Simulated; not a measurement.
# O4AsSiAg4Gd2In2, PBE: a self-consistent calculation at fixed positions

Program: an electronic-structure code (development build), plane waves with its own PAW datasets. The cell is a stack of two films. It was generated, and needn't be a real material.

## Input

Lengths are in Å, energies in eV and positions fractional. Keys for the starting density, mixing and convergence are left out.

```yaml
crystal:
  lattice:
    - [4.973928, 0.001009, 0.00373]
    - [2.394081, 4.081825, 0.083523]
    - [0.009611, 0.246439, 12.350485]
  atoms:
    - { symbol: O, position: [0.798873, 0.993019, 0.265053] }
    - { symbol: O, position: [0.209293, 0.343627, 0.211948] }
    - { symbol: O, position: [0.610859, 0.500907, 0.163402] }
    - { symbol: O, position: [0.880726, 0.847376, 0.033169] }
    - { symbol: As, position: [0.88912, 0.644378, 0.154024] }
    - { symbol: Si, position: [0.552437, 0.338164, 0.263776] }
    - { symbol: Ag, position: [0.823715, 0.13878, 0.45158] }
    - { symbol: Ag, position: [0.109628, 0.556006, 0.785496] }
    - { symbol: Ag, position: [0.424998, 0.868502, 0.627942] }
    - { symbol: Ag, position: [0.815616, 0.176312, 0.95159] }
    - { symbol: Gd, position: [0.443805, 0.795532, 0.385103] }
    - { symbol: Gd, position: [0.789449, 0.195985, 0.70749] }
    - { symbol: In, position: [0.100374, 0.525781, 0.540519] }
    - { symbol: In, position: [0.470997, 0.853987, 0.871631] }
kpoints:
  mp_grid: { grid: [4, 5, 2], shift: [0.0, 0.5, 0.5] }
magnetization:
  spin_polarized: false
scf:
  occupations: { method: fermi_dirac }
  lower_state_search: "off"
hamiltonian:
  pseudopotentials: { kind: paw }
  xc: pbe
basis:
  ecutwfc: 420
```

## Result

- Free energy: -67964.8912 eV per cell, -4854.6351 eV per atom (its zero depends on the PAW datasets)
- Energy extrapolated to zero smearing: -67964.0039 eV per cell
- Valence electrons: 181
- k-points at the start of the run: 20
- Spin: not polarised

Electrons near each atom are the smooth valence density's integral over a sphere (radii in Å: O 0.95, As 1.40, Si 1.40, Ag 1.40, Gd 1.40, In 1.40). The spheres may overlap, only waves up to 11 Å⁻¹ are summed, and the values aren't ionic charges.

| Atom | Electrons |
|---|---|
| O 1 | 5.94 |
| O 2 | 5.89 |
| O 3 | 5.92 |
| O 4 | 5.91 |
| As 5 | 15.76 |
| Si 6 | 7.23 |
| Ag 7 | 18.28 |
| Ag 8 | 18.13 |
| Ag 9 | 18.18 |
| Ag 10 | 18.71 |
| Gd 11 | 16.05 |
| Gd 12 | 15.95 |
| In 13 | 11.54 |
| In 14 | 11.42 |

Long-wave Fourier components of the smooth valence density, as its integral over the cell times exp(-iG·r), in electrons:

| h k l | d, Å | Re | Im |
|---|---|---|---|
| 0 0 1 | 12.343 | -12.2 | 15.3 |
| 0 0 2 | 6.171 | -5.51 | 2.38 |
| 1 0 0 | 4.289 | 10.0 | 27.0 |
| 1 1 0 | 4.204 | 11.1 | 1.33 |
| 0 0 3 | 4.114 | -9.03 | -4.47 |
| 0 1 0 | 4.079 | 8.59 | 8.16 |
| 1 0 -1 | 4.076 | 0.83 | 12.5 |
| 1 0 1 | 4.028 | 24.7 | 16.9 |
| 1 1 1 | 4.007 | -4.42 | 16.7 |
| 1 1 -1 | 3.952 | -6.82 | 6.98 |
| 0 1 1 | 3.920 | -4.09 | 2.15 |
| 0 1 -1 | 3.828 | -13.3 | -6.67 |
| 1 0 -2 | 3.554 | 4.37 | 19.4 |
| 1 1 2 | 3.512 | 19.9 | 14.0 |

This state isn't known to be the ground state.
